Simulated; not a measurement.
# Y2As2O8, r2SCAN: a self-consistent calculation at fixed positions

Program: an electronic-structure code (development build), plane waves with its own PAW datasets. The cell is a known structure type with other elements put in, at an estimated volume. It was generated, and needn't be a real material.

## Input

Lengths are in Å, energies in eV and positions fractional. Keys for the starting density, mixing and convergence are left out.

```yaml
crystal:
  lattice:
    - [-3.546243, 3.546243, 3.177789]
    - [3.546243, -3.546243, 3.177789]
    - [3.546243, 3.546243, -3.177789]
  atoms:
    - { symbol: "Y", position: [0.875, 0.125, 0.75] }
    - { symbol: "Y", position: [0.125, 0.875, 0.25] }
    - { symbol: As, position: [0.625, 0.375, 0.25] }
    - { symbol: As, position: [0.375, 0.625, 0.75] }
    - { symbol: O, position: [0.6322, 0.1989, 0.4333] }
    - { symbol: O, position: [0.1989, 0.2656, 0.5667] }
    - { symbol: O, position: [0.2656, 0.1989, 0.0667] }
    - { symbol: O, position: [0.1989, 0.6322, 0.9333] }
    - { symbol: O, position: [0.3678, 0.8011, 0.5667] }
    - { symbol: O, position: [0.8011, 0.3678, 0.0667] }
    - { symbol: O, position: [0.7344, 0.8011, 0.9333] }
    - { symbol: O, position: [0.8011, 0.7344, 0.4333] }
kpoints:
  mp_grid: { grid: [4, 4, 4], shift: [0.5, 0.5, 0.5] }
magnetization:
  spin_polarized: false
scf:
  occupations: { method: fermi_dirac, width: 0.0655 }
  lower_state_search: "off"
hamiltonian:
  pseudopotentials: { kind: paw }
  xc: r2scan
basis:
  ecutwfc: 500
```

## Result

- Free energy: -22007.8575 eV per cell, -1833.9881 eV per atom (its zero depends on the PAW datasets)
- Energy extrapolated to zero smearing: -22007.8575 eV per cell
- Valence electrons: 100
- k-points at the start of the run: 11
- Spin: not polarised

Electrons near each atom are the smooth valence density's integral over a sphere (radii in Å: Y 1.40, As 1.40, O 0.95). The spheres may overlap, only waves up to 11 Å⁻¹ are summed, and the values aren't ionic charges.

| Atom | Electrons |
|---|---|
| Y 1 | 8.85 |
| Y 2 | 8.85 |
| As 3 | 16.44 |
| As 4 | 16.44 |
| O 5 | 5.81 |
| O 6 | 5.81 |
| O 7 | 5.81 |
| O 8 | 5.81 |
| O 9 | 5.81 |
| O 10 | 5.81 |
| O 11 | 5.81 |
| O 12 | 5.81 |

Long-wave Fourier components of the smooth valence density, as its integral over the cell times exp(-iG·r), in electrons:

| h k l | d, Å | Re | Im |
|---|---|---|---|
| 0 1 0 | 4.733 | -7.88 | 0.00 |
| 0 1 -1 | 4.733 | 7.88 | 0.00 |
| 1 0 0 | 4.733 | -7.88 | 0.00 |
| 1 0 -1 | 4.733 | -7.88 | 0.00 |
| 1 -1 1 | 3.546 | -40.1 | 0.00 |
| 1 -1 -1 | 3.546 | 40.1 | 0.00 |
| 0 1 1 | 2.838 | -16.8 | 0.00 |
| 0 1 -2 | 2.838 | 16.8 | 0.00 |
| 1 0 1 | 2.838 | 16.8 | 0.00 |
| 1 0 -2 | 2.838 | 16.8 | 0.00 |
| 1 -2 0 | 2.838 | 16.8 | 0.00 |
| 1 -2 1 | 2.838 | 16.8 | 0.00 |
| 2 -1 0 | 2.838 | 16.8 | 0.00 |
| 2 -1 -1 | 2.838 | -16.8 | 0.00 |

This state isn't known to be the ground state.
